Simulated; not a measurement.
# RbNbO3, a composed functional: a self-consistent calculation at fixed positions

Program: an electronic-structure code (development build), plane waves with its own PAW datasets. The cell matches entry 1568981 of the Crystallography Open Database, at 0.975 times its volume per atom.

## Input

Lengths are in Å, energies in eV and positions fractional. Keys for the starting density, mixing and convergence are left out.

```yaml
crystal:
  lattice:
    - [-3.957441, 0.0, 0.0]
    - [0.0, -2.886295, 2.906937]
    - [0.0, 2.886295, 2.906937]
  atoms:
    - { symbol: Rb, position: [0.0, 0.0, 0.0] }
    - { symbol: Nb, position: [0.5, 0.5206, 0.5206], spin: 1.0 }
    - { symbol: O, position: [0.0, 0.4644, 0.4644] }
    - { symbol: O, position: [0.5, 0.9632, 0.4906] }
    - { symbol: O, position: [0.5, 0.4906, 0.9632] }
kpoints:
  mp_grid: { grid: [3, 3, 3], shift: [0, 0, 0] }
magnetization:
  spin_polarized: true
scf:
  occupations: { method: fermi_dirac, width: 0.0293 }
hamiltonian:
  pseudopotentials: { kind: paw }
  xc:
    exchange: pbe
    correlation: pbe
    exx: { coeff: 0.101, omega: 0.169 }
basis:
  ecutwfc: 420
```

## Result

The hybrid ran on the mesh above. Its free energy and density were then corrected to a 5×5×5 mesh, by adding the change that a PBE run showed between the two meshes.

- Free energy: -9528.1794 eV per cell, -1905.6359 eV per atom (its zero depends on the PAW datasets)
- Valence electrons: 40
- k-points at the start of the run: 8
- Spin: collinear, with every site's spin moment under 0.01 μB

Electrons near each atom are the smooth valence density's integral over a sphere (radii in Å: Rb 1.40, Nb 1.40, O 0.95). The spheres may overlap, only waves up to 11 Å⁻¹ are summed, and the values aren't ionic charges.

| Atom | Electrons |
|---|---|
| Rb 1 | 7.58 |
| Nb 2 | 12.21 |
| O 3 | 5.77 |
| O 4 | 5.79 |
| O 5 | 5.79 |

Long-wave Fourier components of the smooth valence density, as its integral over the cell times exp(-iG·r), in electrons:

| h k l | d, Å | Re | Im |
|---|---|---|---|
| 0 0 1 | 4.096 | -8.01 | 0.89 |
| 0 1 0 | 4.096 | -8.01 | 0.89 |
| 1 0 0 | 3.957 | -7.92 | 0.00 |
| 0 1 1 | 2.907 | 5.71 | -2.35 |
| 0 1 -1 | 2.886 | 6.02 | 0.00 |
| 1 0 1 | 2.846 | 5.91 | -2.58 |
| 1 0 -1 | 2.846 | 5.91 | 2.58 |
| 1 1 0 | 2.846 | 5.91 | -2.58 |
| 1 -1 0 | 2.846 | 5.91 | 2.58 |
| 1 1 1 | 2.343 | 8.45 | 5.05 |
| 1 -1 -1 | 2.343 | 8.45 | -5.05 |
| 1 1 -1 | 2.332 | 8.80 | 0.00 |
| 1 -1 1 | 2.332 | 8.80 | 0.00 |
| 0 0 2 | 2.048 | 14.5 | 2.20 |

This state isn't known to be the ground state.
